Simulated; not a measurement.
# Ge4Pd4, PBE +U with spin-orbit coupling: a self-consistent calculation at fixed positions

Program: an electronic-structure code (development build), plane waves with its own PAW datasets. The cell matches entry 1541126 of the Crystallography Open Database, at 1.010 times its volume per atom.

## Input

Lengths are in Å, energies in eV and positions fractional. Keys for the starting density, mixing and convergence are left out.

```yaml
crystal:
  lattice:
    - [5.801645, 0.0, 0.0]
    - [0.0, 3.492827, 0.0]
    - [0.0, 0.0, 6.280265]
  atoms:
    - { symbol: Ge, position: [0.19, 0.25, 0.575] }
    - { symbol: Ge, position: [0.31, 0.75, 0.075] }
    - { symbol: Ge, position: [0.69, 0.25, 0.925] }
    - { symbol: Ge, position: [0.81, 0.75, 0.425] }
    - { symbol: Pd, position: [0.005, 0.25, 0.188], spin: 1, spin_axis: [0.0, 0.0, 1.0] }
    - { symbol: Pd, position: [0.495, 0.75, 0.688], spin: 1, spin_axis: [0.0, 0.0, 1.0] }
    - { symbol: Pd, position: [0.505, 0.25, 0.312], spin: 1, spin_axis: [0.0, 0.0, 1.0] }
    - { symbol: Pd, position: [0.995, 0.75, 0.812], spin: 1, spin_axis: [0.0, 0.0, 1.0] }
kpoints:
  mp_grid: { grid: [3, 5, 3], shift: [0.0, 0.0, 0.5] }
magnetization:
  noncollinear: true
  spin_orbit: true
scf:
  occupations: { method: fermi_dirac }
hamiltonian:
  pseudopotentials: { kind: paw_fr }
  xc: pbe
  hubbard:
    projectors: all-electron-ortho-atomic
    sites: [{ species: Pd, l: d, u_eff: 1.86 }]
basis:
  ecutwfc: 420
```

## Result

- Free energy: -45081.0775 eV per cell, -5635.1347 eV per atom (its zero depends on the PAW datasets)
- Energy extrapolated to zero smearing: -45081.0477 eV per cell
- Valence electrons: 128
- k-points at the start of the run: 12
- Spin: spinor wavefunctions, with every site's spin moment under 0.01 μB

Electrons near each atom are the smooth valence density's integral over a sphere (radii in Å: Ge 1.40, Pd 1.40). The spheres may overlap, only waves up to 11 Å⁻¹ are summed, and the values aren't ionic charges.

| Atom | Electrons |
|---|---|
| Ge 1 | 13.02 |
| Ge 2 | 13.02 |
| Ge 3 | 13.02 |
| Ge 4 | 13.02 |
| Pd 5 | 17.60 |
| Pd 6 | 17.60 |
| Pd 7 | 17.60 |
| Pd 8 | 17.60 |

Eigenvalues of the Hubbard occupation matrices (spin and orbital together):

- Pd 5 4d: 0.88 0.88 0.90 0.90 0.94 0.94 0.96 0.96 0.98 0.98
- Pd 6 4d: 0.88 0.88 0.90 0.90 0.94 0.94 0.96 0.96 0.98 0.98
- Pd 7 4d: 0.88 0.88 0.90 0.90 0.94 0.94 0.96 0.96 0.98 0.98
- Pd 8 4d: 0.88 0.88 0.90 0.90 0.94 0.94 0.96 0.96 0.98 0.98

Long-wave Fourier components of the smooth valence density, as its integral over the cell times exp(-iG·r), in electrons:

| h k l | d, Å | Re | Im |
|---|---|---|---|
| 1 0 1 | 4.262 | 6.95 | 0.00 |
| 1 0 -1 | 4.262 | 6.95 | 0.00 |
| 0 0 2 | 3.140 | -11.2 | 0.00 |
| 0 1 1 | 3.053 | -26.1 | 0.00 |
| 0 1 -1 | 3.053 | 26.1 | 0.00 |
| 2 0 0 | 2.901 | 17.8 | 0.00 |
| 1 0 2 | 2.762 | -28.5 | 0.00 |
| 1 0 -2 | 2.762 | 28.5 | 0.00 |
| 1 1 1 | 2.701 | 29.4 | 0.00 |
| 1 1 -1 | 2.701 | 29.4 | 0.00 |
| 1 -1 1 | 2.701 | -29.4 | 0.00 |
| 1 -1 -1 | 2.701 | -29.4 | 0.00 |
| 2 0 1 | 2.634 | 8.67 | 0.00 |
| 2 0 -1 | 2.634 | -8.67 | 0.00 |

This state isn't known to be the ground state.
